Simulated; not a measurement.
# Sr2NBr, r2SCAN: a self-consistent calculation at fixed positions

Program: an electronic-structure code (development build), plane waves with its own PAW datasets. The cell is strained, with displaced atoms. It was generated, and needn't be a real material.

## Input

Lengths are in Å, energies in eV and positions fractional. Keys for the starting density, mixing and convergence are left out.

```yaml
crystal:
  lattice:
    - [3.966964, 0.175899, -0.010516]
    - [-1.831148, 3.386456, 0.025641]
    - [-0.121023, -2.2727, 7.227089]
  atoms:
    - { symbol: Sr, position: [0.194868, 0.446066, 0.68242] }
    - { symbol: Sr, position: [0.775683, 0.552978, 0.31469] }
    - { symbol: "N", position: [0.494489, 0.983461, 0.50327] }
    - { symbol: Br, position: [0.991777, 0.993376, 0.00515] }
kpoints:
  mp_grid: { grid: [5, 5, 3], shift: [0.0, 0.5, 0.0] }
magnetization:
  spin_polarized: false
scf:
  occupations: { method: fermi_dirac }
  lower_state_search: "off"
hamiltonian:
  pseudopotentials: { kind: paw }
  xc: r2scan
basis:
  ecutwfc: 500
```

## Result

- Free energy: -10293.8501 eV per cell, -2573.4625 eV per atom (its zero depends on the PAW datasets)
- Energy extrapolated to zero smearing: -10293.8501 eV per cell
- Valence electrons: 32
- k-points at the start of the run: 38
- Spin: not polarised

Electrons near each atom are the smooth valence density's integral over a sphere (radii in Å: Sr 1.40, N 1.02, Br 1.40). The spheres may overlap, only waves up to 11 Å⁻¹ are summed, and the values aren't ionic charges.

| Atom | Electrons |
|---|---|
| Sr 1 | 8.09 |
| Sr 2 | 8.09 |
| N 3 | 4.68 |
| Br 4 | 6.17 |

Long-wave Fourier components of the smooth valence density, as the integral over the cell of the density times exp(-iG·r), in electrons:

| h k l | d, Å | Re | Im |
|---|---|---|---|
| 0 0 1 | 7.240 | -5.75 | -0.15 |
| 0 0 2 | 3.620 | 0.43 | -0.57 |
| 1 0 0 | 3.526 | 2.38 | 0.31 |
| 0 1 -1 | 3.414 | 0.42 | -0.25 |
| 1 0 -1 | 3.393 | -2.92 | -0.35 |
| 0 1 0 | 3.312 | -2.50 | 0.52 |
| 1 -1 0 | 3.279 | 0.29 | 0.38 |
| 1 -1 1 | 3.158 | -2.42 | -1.33 |
| 1 0 1 | 2.986 | 13.7 | 0.84 |
| 0 1 -2 | 2.904 | 14.1 | 0.69 |
| 1 -1 -1 | 2.841 | 13.7 | 0.55 |
| 1 0 -2 | 2.759 | 3.71 | 0.38 |
| 0 1 1 | 2.725 | 4.80 | -0.17 |
| 1 -1 2 | 2.620 | 4.42 | 0.77 |

This state isn't known to be the ground state.
